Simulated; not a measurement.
# GaMn3N, LDA with spin-orbit coupling: a self-consistent calculation at fixed positions

Program: an electronic-structure code (development build), plane waves with its own PAW datasets. The cell matches entry 1009074 of the Crystallography Open Database, at 1.040 times its volume per atom.

## Input

Lengths are in Å, energies in eV and positions fractional. Keys for the starting density, mixing and convergence are left out.

```yaml
crystal:
  lattice:
    - [3.949872, 0.0, 0.0]
    - [0.0, 3.949872, 0.0]
    - [0.0, 0.0, 3.949872]
  atoms:
    - { symbol: Ga, position: [0.0, 0.0, 0.0] }
    - { symbol: Mn, position: [0.0, 0.5, 0.5], spin: 4.5, spin_axis: [0.44721, 0.0, 0.89443] }
    - { symbol: Mn, position: [0.5, 0.0, 0.5], spin: 4.5, spin_axis: [0.44721, 0.0, -0.89443] }
    - { symbol: Mn, position: [0.5, 0.5, 0.0], spin: 4.5, spin_axis: [0.44721, 0.0, 0.89443] }
    - { symbol: "N", position: [0.5, 0.5, 0.5] }
kpoints:
  mp_grid: { grid: [5, 5, 5], shift: [0.0, 0.0, 0.0] }
magnetization:
  noncollinear: true
  spin_orbit: true
scf:
  occupations: { method: fermi_dirac }
hamiltonian:
  pseudopotentials: { kind: paw_fr }
  xc: lda
basis:
  ecutwfc: 420
```

## Result

- Free energy: -15606.2567 eV per cell, -3121.2513 eV per atom (its zero depends on the PAW datasets)
- Energy extrapolated to zero smearing: -15606.2022 eV per cell
- Valence electrons: 63
- k-points at the start of the run: 39
- Spin: spinor wavefunctions
- Total spin moment of the cell: about (0.0, 0.0, 0.0) μB

Electrons near each atom are the smooth valence density's integral over a sphere (radii in Å: Ga 1.40, Mn 1.40, N 1.02). The spheres may overlap, only waves up to 11 Å⁻¹ are summed, and the values aren't ionic charges. The spin moments are the program's own, under a smooth weight round each atom that overlaps its neighbours', so an atom can show some of a neighbour's spin and they needn't add up to the total.

| Atom | Electrons | Spin moment (x, y, z), μB |
|---|---|---|
| Ga 1 | 12.09 | 0.00, 0.00, 0.00 |
| Mn 2 | 14.82 | -0.55, 0.00, 2.22 |
| Mn 3 | 14.82 | -1.65, 0.00, -1.58 |
| Mn 4 | 14.82 | 2.19, 0.00, -0.64 |
| N 5 | 5.11 | 0.00, 0.00, 0.00 |

Long-wave Fourier components of the smooth valence density, as its integral over the cell times exp(-iG·r), in electrons:

| h k l | d, Å | Re | Im |
|---|---|---|---|
| 0 0 1 | 3.950 | -5.52 | 0.00 |
| 0 1 0 | 3.950 | -5.52 | 0.00 |
| 1 0 0 | 3.950 | -5.52 | 0.00 |
| 0 1 1 | 2.793 | 1.91 | 0.00 |
| 0 1 -1 | 2.793 | 1.91 | 0.00 |
| 1 0 1 | 2.793 | 1.91 | 0.00 |
| 1 0 -1 | 2.793 | 1.91 | 0.00 |
| 1 1 0 | 2.793 | 1.91 | 0.00 |
| 1 -1 0 | 2.793 | 1.91 | 0.00 |
| 1 1 1 | 2.280 | 30.5 | 0.00 |
| 1 1 -1 | 2.280 | 30.5 | 0.00 |
| 1 -1 1 | 2.280 | 30.5 | 0.00 |
| 1 -1 -1 | 2.280 | 30.5 | 0.00 |
| 0 0 2 | 1.975 | 31.0 | 0.00 |

This state isn't known to be the ground state.
